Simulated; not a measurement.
# Co2O4H2, a composed functional: a self-consistent calculation at fixed positions

Program: an electronic-structure code (development build), plane waves with its own PAW datasets. The cell is strained, with displaced atoms. It was generated, and needn't be a real material.

## Input

Lengths are in Å, energies in eV and positions fractional. Keys for the starting density, mixing and convergence are left out.

```yaml
crystal:
  lattice:
    - [4.227019, 2.439549, 0.003226]
    - [-1.41675, 2.452961, -0.014892]
    - [1.422934, 0.794784, 4.323936]
  atoms:
    - { symbol: Co, position: [0.978233, 0.976607, 0.021268] }
    - { symbol: Co, position: [0.501327, 0.536753, 0.98933] }
    - { symbol: O, position: [0.117544, 0.503248, 0.220235] }
    - { symbol: O, position: [0.599465, 0.973985, 0.237213] }
    - { symbol: O, position: [0.403159, 0.036057, 0.782253] }
    - { symbol: O, position: [0.923946, 0.469411, 0.793149] }
    - { symbol: H, position: [0.995719, 0.508666, 0.506219] }
    - { symbol: H, position: [0.487999, 0.010904, 0.486822] }
kpoints:
  mp_grid: { grid: [4, 6, 4], shift: [0.0, 0.0, 0.0] }
magnetization:
  spin_polarized: false
scf:
  occupations: { method: fermi_dirac }
  lower_state_search: "off"
hamiltonian:
  pseudopotentials: { kind: paw }
  xc: { exchange: { slater: 0.18, b88: 0.82 }, correlation: lyp }
basis:
  ecutwfc: 420
```

## Result

- Free energy: -12523.7846 eV per cell, -1565.4731 eV per atom (its zero depends on the PAW datasets)
- Energy extrapolated to zero smearing: -12523.7808 eV per cell
- Valence electrons: 60
- k-points at the start of the run: 52
- Spin: not polarised

Electrons near each atom are the smooth valence density's integral over a sphere (radii in Å: Co 1.39, O 0.95, H 0.66). The spheres may overlap, only waves up to 11 Å⁻¹ are summed, and the values aren't ionic charges.

| Atom | Electrons |
|---|---|
| Co 1 | 18.35 |
| Co 2 | 18.15 |
| O 3 | 5.81 |
| O 4 | 5.90 |
| O 5 | 5.78 |
| O 6 | 5.82 |
| H 7 | 0.74 |
| H 8 | 0.91 |

Long-wave Fourier components of the smooth valence density, as the integral over the cell of the density times exp(-iG·r), in electrons:

| h k l | d, Å | Re | Im |
|---|---|---|---|
| 1 0 0 | 4.566 | -0.17 | 1.00 |
| 0 0 1 | 4.323 | 31.0 | -1.17 |
| 1 0 1 | 3.902 | 0.95 | -0.34 |
| 0 1 0 | 2.833 | 0.12 | 3.57 |
| 1 0 -1 | 2.699 | 0.05 | 3.18 |
| 1 1 0 | 2.411 | 7.99 | 1.01 |
| 1 -1 0 | 2.403 | 9.38 | 3.53 |
| 2 0 1 | 2.399 | 8.50 | 4.37 |
| 0 1 -1 | 2.381 | -2.76 | 5.99 |
| 0 1 1 | 2.358 | 1.67 | 1.60 |
| 1 -1 1 | 2.300 | 27.9 | 0.94 |
| 1 0 2 | 2.292 | -0.21 | -2.22 |
| 1 1 1 | 2.285 | 27.0 | -0.71 |
| 2 0 0 | 2.283 | 26.4 | 2.04 |

This state isn't known to be the ground state. Spin polarisation was switched off, and a magnetic state may lie much lower.
